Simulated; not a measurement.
# In3La, a composed functional: a self-consistent calculation at fixed positions

Program: an electronic-structure code (development build), plane waves with its own PAW datasets. The cell is a known structure type with other elements put in, at an estimated volume, with no exact symmetry. It was generated, and needn't be a real material.

## Input

Lengths are in Å, energies in eV and positions fractional. Keys for the starting density, mixing and convergence are left out.

```yaml
crystal:
  lattice:
    - [4.69040756, -0.02620625, -0.02228397]
    - [-0.02620625, 4.72188706, -0.04916064]
    - [-0.02228397, -0.04916064, 4.73662928]
  atoms:
    - { symbol: In, position: [0.972186, 0.514479, 0.436432] }
    - { symbol: In, position: [0.503305, 0.987977, 0.547316] }
    - { symbol: In, position: [0.481594, 0.455157, 0.014711] }
    - { symbol: La, position: [0.969347, 0.997581, 0.044876] }
kpoints:
  mp_grid: { grid: [4, 4, 4], shift: [0.5, 0.5, 0.0] }
magnetization:
  spin_polarized: false
scf:
  occupations: { method: fermi_dirac }
  lower_state_search: "off"
hamiltonian:
  pseudopotentials: { kind: paw }
  xc: { exchange: { pbe: 0.73, rpw86: 0.27 }, correlation: lyp }
basis:
  ecutwfc: 420
```

## Result

- Free energy: -23082.7910 eV per cell, -5770.6978 eV per atom (its zero depends on the PAW datasets)
- Energy extrapolated to zero smearing: -23082.7587 eV per cell
- Valence electrons: 50
- k-points at the start of the run: 32
- Spin: not polarised

Electrons near each atom are the smooth valence density's integral over a sphere (radii in Å: In 1.40, La 1.40). The spheres may overlap, only waves up to 11 Å⁻¹ are summed, and the values aren't ionic charges.

| Atom | Electrons |
|---|---|
| In 1 | 11.57 |
| In 2 | 11.52 |
| In 3 | 11.55 |
| La 4 | 8.35 |

Long-wave Fourier components of the smooth valence density, as its integral over the cell times exp(-iG·r), in electrons:

| h k l | d, Å | Re | Im |
|---|---|---|---|
| 0 0 1 | 4.736 | -2.21 | -3.89 |
| 0 1 0 | 4.721 | -2.70 | -1.04 |
| 1 0 0 | 4.690 | -3.36 | 2.14 |
| 0 1 -1 | 3.379 | -3.62 | -8.62 |
| 1 0 -1 | 3.349 | -4.06 | 4.59 |
| 1 -1 0 | 3.346 | -3.44 | -1.90 |
| 1 0 1 | 3.317 | -2.72 | -7.67 |
| 0 1 1 | 3.309 | -3.82 | 1.51 |
| 1 1 0 | 3.309 | -4.29 | 3.01 |
| 1 -1 1 | 2.743 | 21.9 | -0.50 |
| 1 1 -1 | 2.740 | 22.2 | 5.05 |
| 1 -1 -1 | 2.723 | 23.4 | 1.40 |
| 1 1 1 | 2.685 | 22.3 | 3.33 |
| 0 0 2 | 2.368 | 16.8 | -1.46 |

This state isn't known to be the ground state.
